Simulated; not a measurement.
# Hg4Cd4F4S4, a composed functional: a self-consistent calculation at fixed positions

Program: an electronic-structure code (development build), plane waves with its own PAW datasets. The cell is a known structure type with other elements put in, then strained and with its atoms displaced. It was generated, and needn't be a real material.

## Input

Lengths are in Å, energies in eV and positions fractional. Keys for the starting density, mixing and convergence are left out.

```yaml
crystal:
  lattice:
    - [8.498293, 0.090147, -0.069982]
    - [4.157205, -8.57804, -0.214698]
    - [0.035832, -0.090216, -4.349557]
  atoms:
    - { symbol: Hg, position: [0.733709, 0.001044, 0.488604] }
    - { symbol: Hg, position: [0.262385, 3.9e-05, 0.505787] }
    - { symbol: Hg, position: [0.853586, 0.289434, 0.501766] }
    - { symbol: Hg, position: [0.146622, 0.698446, 0.506667] }
    - { symbol: Cd, position: [0.570257, 0.279394, 0.016204] }
    - { symbol: Cd, position: [0.421441, 0.719287, 0.011772] }
    - { symbol: Cd, position: [0.856532, 0.723497, 0.01668] }
    - { symbol: Cd, position: [0.138043, 0.281154, 8.3e-05] }
    - { symbol: F, position: [0.744197, 0.496132, 0.007902] }
    - { symbol: F, position: [0.241025, 0.509839, 0.013754] }
    - { symbol: F, position: [0.50153, 0.995953, 0.97671] }
    - { symbol: F, position: [0.994752, 0.009732, 0.012404] }
    - { symbol: S, position: [0.610891, 0.264085, 0.486855] }
    - { symbol: S, position: [0.389837, 0.740042, 0.495233] }
    - { symbol: S, position: [0.884317, 0.730647, 0.517426] }
    - { symbol: S, position: [0.114389, 0.273881, 0.503035] }
kpoints:
  mp_grid: { grid: [3, 2, 4], shift: [0.0, 0.5, 0.0] }
magnetization:
  spin_polarized: false
scf:
  occupations: { method: gaussian, width: 0.0217 }
  lower_state_search: "off"
hamiltonian:
  pseudopotentials: { kind: paw }
  xc: { exchange: rpw86, correlation: none }
basis:
  ecutwfc: 420
```

## Result

- Free energy: -94778.5764 eV per cell, -5923.6610 eV per atom (its zero depends on the PAW datasets)
- Energy extrapolated to zero smearing: -94778.5758 eV per cell
- Valence electrons: 212
- k-points at the start of the run: 12
- Spin: not polarised

Electrons near each atom are the smooth valence density's integral over a sphere (radii in Å: Hg 1.40, Cd 1.40, F 0.96, S 1.32). The spheres may overlap, only waves up to 11 Å⁻¹ are summed, and the values aren't ionic charges.

| Atom | Electrons |
|---|---|
| Hg 1 | 18.75 |
| Hg 2 | 18.74 |
| Hg 3 | 18.93 |
| Hg 4 | 18.91 |
| Cd 5 | 19.12 |
| Cd 6 | 19.10 |
| Cd 7 | 19.09 |
| Cd 8 | 19.10 |
| F 9 | 6.62 |
| F 10 | 6.62 |
| F 11 | 6.60 |
| F 12 | 6.60 |
| S 13 | 6.14 |
| S 14 | 6.04 |
| S 15 | 6.12 |
| S 16 | 6.05 |

Long-wave Fourier components of the smooth valence density, as its integral over the cell times exp(-iG·r), in electrons:

| h k l | d, Å | Re | Im |
|---|---|---|---|
| 0 1 0 | 8.616 | 10.8 | -0.41 |
| 1 0 0 | 7.687 | 9.26 | -0.16 |
| 1 1 0 | 7.555 | 8.50 | 1.06 |
| 1 -1 0 | 4.807 | -21.9 | 2.42 |
| 1 2 0 | 4.711 | -21.5 | -2.29 |
| 0 0 1 | 4.346 | 11.4 | -4.63 |
| 0 2 0 | 4.308 | -45.1 | -2.07 |
| 2 1 0 | 4.248 | -48.7 | -0.53 |
| 0 1 1 | 3.947 | -31.0 | 1.65 |
| 2 0 0 | 3.843 | -22.3 | -0.81 |
| 1 1 1 | 3.823 | -19.5 | -2.14 |
| 0 1 -1 | 3.817 | -30.9 | -0.80 |
| 1 0 -1 | 3.788 | -25.5 | -1.33 |
| 1 0 1 | 3.778 | -19.5 | 1.06 |

This state isn't known to be the ground state.
